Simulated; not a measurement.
# F6LaBa2Re, a composed functional: a self-consistent calculation at fixed positions

Program: an electronic-structure code (development build), plane waves with its own PAW datasets. The cell is a known structure type with other elements put in, at an estimated volume. It was generated, and needn't be a real material.

## Input

Lengths are in Å, energies in eV and positions fractional. Keys for the starting density, mixing and convergence are left out.

```yaml
crystal:
  lattice:
    - [0.0, 4.38033631, 4.38033631]
    - [4.38033631, 0.0, 4.38033631]
    - [4.38033631, 4.38033631, 0.0]
  atoms:
    - { symbol: F, position: [0.75, 0.25, 0.25] }
    - { symbol: F, position: [0.25, 0.75, 0.25] }
    - { symbol: F, position: [0.25, 0.75, 0.75] }
    - { symbol: F, position: [0.75, 0.25, 0.75] }
    - { symbol: F, position: [0.25, 0.25, 0.75] }
    - { symbol: F, position: [0.75, 0.75, 0.25] }
    - { symbol: La, position: [0.5, 0.5, 0.5] }
    - { symbol: Ba, position: [0.25, 0.25, 0.25] }
    - { symbol: Ba, position: [0.75, 0.75, 0.75] }
    - { symbol: Re, position: [0.0, 0.0, 0.0] }
kpoints:
  mp_grid: { grid: [4, 4, 4], shift: [0.0, 0.0, 0.0] }
magnetization:
  spin_polarized: false
scf:
  occupations: { method: fermi_dirac, width: 0.035 }
  lower_state_search: "off"
hamiltonian:
  pseudopotentials: { kind: paw }
  xc: { exchange: rpw86, correlation: pbe }
total_charge: 2
basis:
  ecutwfc: 420
```

## Result

- Free energy: -34181.7909 eV per cell, -3418.1791 eV per atom (its zero depends on the PAW datasets)
- Energy extrapolated to zero smearing: -34181.7879 eV per cell
- Valence electrons: 86
- k-points at the start of the run: 8
- Spin: not polarised

Electrons near each atom are the smooth valence density's integral over a sphere (radii in Å: F 0.96, La 1.40, Ba 1.40, Re 1.40). The spheres may overlap, only waves up to 11 Å⁻¹ are summed, and the values aren't ionic charges.

| Atom | Electrons |
|---|---|
| F 1 | 6.72 |
| F 2 | 6.72 |
| F 3 | 6.72 |
| F 4 | 6.72 |
| F 5 | 6.72 |
| F 6 | 6.72 |
| La 7 | 8.58 |
| Ba 8 | 7.21 |
| Ba 9 | 7.21 |
| Re 10 | 13.46 |

Long-wave Fourier components of the smooth valence density, as its integral over the cell times exp(-iG·r), in electrons:

| h k l | d, Å | Re | Im |
|---|---|---|---|
| 0 0 1 | 5.058 | 4.59 | 0.00 |
| 0 1 0 | 5.058 | 4.59 | 0.00 |
| 1 0 0 | 5.058 | 4.59 | 0.00 |
| 1 1 1 | 5.058 | 4.59 | 0.00 |
| 0 1 1 | 4.380 | 19.0 | 0.00 |
| 1 0 1 | 4.380 | 19.0 | 0.00 |
| 1 1 0 | 4.380 | 19.0 | 0.00 |
| 0 1 -1 | 3.097 | 8.98 | 0.00 |
| 1 0 -1 | 3.097 | 8.98 | 0.00 |
| 1 1 2 | 3.097 | 8.98 | 0.00 |
| 1 2 1 | 3.097 | 8.98 | 0.00 |
| 1 -1 0 | 3.097 | 8.98 | 0.00 |
| 2 1 1 | 3.097 | 8.98 | 0.00 |
| 0 1 2 | 2.641 | 3.85 | 0.00 |

This state isn't known to be the ground state.
